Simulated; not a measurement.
# Eu2SiH6, PBE: a self-consistent calculation at fixed positions

Program: an electronic-structure code (development build), plane waves with its own PAW datasets. The cell is a known structure type with other elements put in, at an estimated volume. It was generated, and needn't be a real material.

## Input

Lengths are in Å, energies in eV and positions fractional. Keys for the starting density, mixing and convergence are left out.

```yaml
crystal:
  lattice:
    - [5.48593, 0.0, 0.0]
    - [-2.742965, 4.750958, 0.0]
    - [0.0, 0.0, 4.085266]
  atoms:
    - { symbol: Eu, position: [0.3333, 0.6667, 0.2641] }
    - { symbol: Eu, position: [0.6667, 0.3333, 0.7359] }
    - { symbol: Si, position: [0.0, 0.0, 0.0] }
    - { symbol: H, position: [0.8221, 0.1779, 0.243] }
    - { symbol: H, position: [0.8221, 0.6442, 0.243] }
    - { symbol: H, position: [0.3558, 0.1779, 0.243] }
    - { symbol: H, position: [0.1779, 0.8221, 0.757] }
    - { symbol: H, position: [0.6442, 0.8221, 0.757] }
    - { symbol: H, position: [0.1779, 0.3558, 0.757] }
kpoints:
  mp_grid: { grid: [4, 4, 5], shift: [0.0, 0.0, 0.0] }
magnetization:
  spin_polarized: false
scf:
  occupations: { method: fermi_dirac, width: 0.0148 }
  lower_state_search: "off"
hamiltonian:
  pseudopotentials: { kind: paw }
  xc: pbe
basis:
  ecutwfc: 420
```

## Result

- Free energy: -18250.8704 eV per cell, -2027.8745 eV per atom (its zero depends on the PAW datasets)
- Energy extrapolated to zero smearing: -18250.8512 eV per cell
- Valence electrons: 44
- k-points at the start of the run: 27
- Spin: not polarised

Electrons near each atom are the smooth valence density's integral over a sphere (radii in Å: Eu 1.40, Si 1.40, H 0.66). The spheres may overlap, only waves up to 11 Å⁻¹ are summed, and the values aren't ionic charges.

| Atom | Electrons |
|---|---|
| Eu 1 | 14.74 |
| Eu 2 | 14.74 |
| Si 3 | 3.14 |
| H 4 | 0.62 |
| H 5 | 0.62 |
| H 6 | 0.62 |
| H 7 | 0.62 |
| H 8 | 0.62 |
| H 9 | 0.62 |

Long-wave Fourier components of the smooth valence density, as its integral over the cell times exp(-iG·r), in electrons:

| h k l | d, Å | Re | Im |
|---|---|---|---|
| 1 0 0 | 4.751 | -10.3 | 0.00 |
| 0 1 0 | 4.751 | -10.3 | 0.00 |
| 1 -1 0 | 4.751 | -10.3 | 0.00 |
| 1 0 1 | 3.098 | -13.6 | 0.00 |
| 1 0 -1 | 3.098 | 17.6 | 0.00 |
| 0 1 1 | 3.098 | 17.6 | 0.00 |
| 0 1 -1 | 3.098 | -13.6 | 0.00 |
| 1 -1 1 | 3.098 | 17.6 | 0.00 |
| 1 -1 -1 | 3.098 | -13.6 | 0.00 |
| 1 1 0 | 2.743 | 17.3 | 0.00 |
| 1 -2 0 | 2.743 | 17.3 | 0.00 |
| 2 -1 0 | 2.743 | 17.3 | 0.00 |
| 2 0 0 | 2.376 | -8.85 | 0.00 |
| 0 2 0 | 2.376 | -8.85 | 0.00 |

A later search on this cell and these settings reached a state 5.8 meV per atom lower, so the state above isn't the ground state.
